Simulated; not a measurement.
# CrOs, PBE: a self-consistent calculation at fixed positions

Program: an electronic-structure code (development build), plane waves with its own PAW datasets. The cell is a known structure type with other elements put in, then strained and with its atoms displaced. It was generated, and needn't be a real material.

## Input

Lengths are in Å, energies in eV and positions fractional. Keys for the starting density, mixing and convergence are left out.

```yaml
crystal:
  lattice:
    - [2.861298, -0.006633, -0.001394]
    - [-0.006633, 2.85909, 0.00226]
    - [-0.001394, 0.00226, 2.845568]
  atoms:
    - { symbol: Cr, position: [0.500368, 0.494727, 0.497645] }
    - { symbol: Os, position: [0.994421, 0.961508, 0.023144] }
kpoints:
  mp_grid: { grid: [6, 6, 6], shift: [0.0, 0.5, 0.5] }
magnetization:
  spin_polarized: false
scf:
  occupations: { method: fermi_dirac, width: 0.0184 }
  lower_state_search: "off"
hamiltonian:
  pseudopotentials: { kind: paw }
  xc: pbe
basis:
  ecutwfc: 420
```

## Result

- Free energy: -14761.3768 eV per cell, -7380.6884 eV per atom (its zero depends on the PAW datasets)
- Energy extrapolated to zero smearing: -14761.3758 eV per cell
- Valence electrons: 30
- k-points at the start of the run: 108
- Spin: not polarised

Electrons near each atom are the smooth valence density's integral over a sphere (radii in Å: Cr 1.40, Os 1.40). The spheres may overlap, only waves up to 11 Å⁻¹ are summed, and the values aren't ionic charges.

| Atom | Electrons |
|---|---|
| Cr 1 | 14.61 |
| Os 2 | 15.50 |

Long-wave Fourier components of the smooth valence density, as its integral over the cell times exp(-iG·r), in electrons:

| h k l | d, Å | Re | Im |
|---|---|---|---|
| 1 0 0 | 2.861 | -0.50 | 0.33 |
| 0 1 0 | 2.859 | -0.75 | 1.80 |
| 0 0 1 | 2.846 | -0.60 | -1.41 |
| 1 -1 0 | 2.027 | 11.7 | -1.30 |
| 1 0 -1 | 2.019 | 11.7 | 0.81 |
| 0 1 1 | 2.018 | 11.7 | 0.81 |
| 1 1 0 | 2.018 | 11.6 | 1.61 |
| 1 0 1 | 2.017 | 11.7 | -0.48 |
| 0 1 -1 | 2.015 | 11.4 | 2.06 |
| 1 -1 -1 | 1.653 | -1.81 | 0.05 |
| 1 -1 1 | 1.650 | -2.02 | -1.04 |
| 1 1 1 | 1.646 | -1.84 | 0.20 |
| 1 1 -1 | 1.646 | -2.10 | 1.27 |
| 2 0 0 | 1.431 | 6.21 | 0.13 |

This state isn't known to be the ground state.
